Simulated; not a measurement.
# Ba4Sb4Zn2, PBE: a self-consistent calculation at fixed positions

Program: an electronic-structure code (development build), plane waves with its own PAW datasets. The cell matches entry 4315626 of the Crystallography Open Database, at 0.980 times its volume per atom.

## Input

Lengths are in Å, energies in eV and positions fractional. Keys for the starting density, mixing and convergence are left out.

```yaml
crystal:
  lattice:
    - [0.0, 0.0, 6.91319]
    - [7.019276, -3.571919, 3.456595]
    - [7.019276, 3.571919, -3.456595]
  atoms:
    - { symbol: Ba, position: [0.29777, 0.06494, 0.66048] }
    - { symbol: Ba, position: [0.70223, 0.93506, 0.33952] }
    - { symbol: Ba, position: [0.20223, 0.66048, 0.06494] }
    - { symbol: Ba, position: [0.79777, 0.33952, 0.93506] }
    - { symbol: Sb, position: [0.29336, 0.81765, 0.40437] }
    - { symbol: Sb, position: [0.70664, 0.18235, 0.59563] }
    - { symbol: Sb, position: [0.20664, 0.40437, 0.81765] }
    - { symbol: Sb, position: [0.79336, 0.59563, 0.18235] }
    - { symbol: Zn, position: [0.25, 0.5, 0.5] }
    - { symbol: Zn, position: [0.75, 0.5, 0.5] }
kpoints:
  mp_grid: { grid: [4, 3, 3], shift: [0.5, 0.0, 0.0] }
magnetization:
  spin_polarized: false
scf:
  occupations: { method: gaussian, width: 0.0424 }
  lower_state_search: "off"
hamiltonian:
  pseudopotentials: { kind: paw }
  xc: pbe
basis:
  ecutwfc: 420
```

## Result

- Free energy: -56383.0579 eV per cell, -5638.3058 eV per atom (its zero depends on the PAW datasets)
- Energy extrapolated to zero smearing: -56383.0579 eV per cell
- Valence electrons: 124
- k-points at the start of the run: 12
- Spin: not polarised

Electrons near each atom are the smooth valence density's integral over a sphere (radii in Å: Ba 1.40, Sb 1.40, Zn 1.40). The spheres may overlap, only waves up to 11 Å⁻¹ are summed, and the values aren't ionic charges.

| Atom | Electrons |
|---|---|
| Ba 1 | 7.36 |
| Ba 2 | 7.36 |
| Ba 3 | 7.36 |
| Ba 4 | 7.36 |
| Sb 5 | 13.22 |
| Sb 6 | 13.22 |
| Sb 7 | 13.22 |
| Sb 8 | 13.22 |
| Zn 9 | 11.25 |
| Zn 10 | 11.25 |

Long-wave Fourier components of the smooth valence density, as its integral over the cell times exp(-iG·r), in electrons:

| h k l | d, Å | Re | Im |
|---|---|---|---|
| 0 1 1 | 7.019 | 26.9 | 0.00 |
| 0 0 1 | 6.367 | -26.9 | 0.00 |
| 0 1 0 | 6.367 | -26.9 | 0.00 |
| 1 0 -2 | 4.055 | -22.1 | 0.00 |
| 1 1 1 | 4.055 | -22.1 | 0.00 |
| 1 2 0 | 4.055 | 22.1 | 0.00 |
| 1 -1 -1 | 4.055 | 22.1 | 0.00 |
| 0 1 2 | 3.914 | -18.1 | 0.00 |
| 0 2 1 | 3.914 | -18.1 | 0.00 |
| 0 1 -1 | 3.572 | -31.5 | 0.00 |
| 0 2 2 | 3.510 | -36.4 | 0.00 |
| 2 1 -1 | 3.457 | 39.1 | 0.00 |
| 0 0 2 | 3.183 | 13.6 | 0.00 |
| 0 2 0 | 3.183 | 13.6 | 0.00 |

This state isn't known to be the ground state.
